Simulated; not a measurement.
# Ge4Nb2, r2SCAN: a self-consistent calculation at fixed positions

Program: an electronic-structure code (development build), plane waves with its own PAW datasets. The cell is a known structure type with other elements put in, at an estimated volume. It was generated, and needn't be a real material.

## Input

Lengths are in Å, energies in eV and positions fractional. Keys for the starting density, mixing and convergence are left out.

```yaml
crystal:
  lattice:
    - [0.0, 3.266642, 0.0]
    - [4.518518, -1.633321, 0.0]
    - [-0.817332, 1.633321, -6.552494]
  atoms:
    - { symbol: Ge, position: [0.2069, 0.2541, 0.9743] }
    - { symbol: Ge, position: [0.9271, 0.7459, 0.0257] }
    - { symbol: Nb, position: [0.8444, 0.3844, 0.6956] }
    - { symbol: Nb, position: [0.1556, 0.6156, 0.3044] }
    - { symbol: Ge, position: [0.5828, 0.7968, 0.6072] }
    - { symbol: Ge, position: [0.3932, 0.2032, 0.3928] }
kpoints:
  mp_grid: { grid: [6, 4, 3], shift: [0.0, 0.0, 0.0] }
magnetization:
  spin_polarized: false
scf:
  occupations: { method: tetrahedron }
  lower_state_search: "off"
hamiltonian:
  pseudopotentials: { kind: paw }
  xc: r2scan
basis:
  ecutwfc: 500
```

## Result

- Free energy: -26337.1229 eV per cell, -4389.5205 eV per atom (its zero depends on the PAW datasets)
- Valence electrons: 82
- k-points at the start of the run: 38
- Spin: not polarised

Electrons near each atom are the smooth valence density's integral over a sphere (radii in Å: Ge 1.40, Nb 1.40). The spheres may overlap, only waves up to 11 Å⁻¹ are summed, and the values aren't ionic charges.

| Atom | Electrons |
|---|---|
| Ge 1 | 13.34 |
| Ge 2 | 13.34 |
| Nb 3 | 11.80 |
| Nb 4 | 11.80 |
| Ge 5 | 13.33 |
| Ge 6 | 13.33 |

Long-wave Fourier components of the smooth valence density, as the integral over the cell of the density times exp(-iG·r), in electrons:

| h k l | d, Å | Re | Im |
|---|---|---|---|
| 0 0 1 | 6.553 | -2.28 | 0.00 |
| 0 1 0 | 4.484 | -8.16 | 0.00 |
| 0 1 -1 | 3.934 | -2.45 | 0.00 |
| 0 1 1 | 3.504 | -0.50 | 0.00 |
| 0 0 2 | 3.276 | 12.1 | 0.00 |
| 1 0 0 | 3.017 | 2.96 | -6.30 |
| 1 -1 1 | 3.017 | 2.96 | -6.30 |
| 1 0 1 | 2.961 | 5.91 | -5.53 |
| 1 -1 0 | 2.961 | 5.91 | -5.52 |
| 0 1 -2 | 2.817 | -10.0 | 0.00 |
| 1 0 -1 | 2.563 | 32.1 | -2.25 |
| 1 -1 2 | 2.563 | 32.1 | -2.25 |
| 0 1 2 | 2.502 | 24.0 | 0.00 |
| 1 0 2 | 2.463 | 20.4 | -5.52 |

This state isn't known to be the ground state.
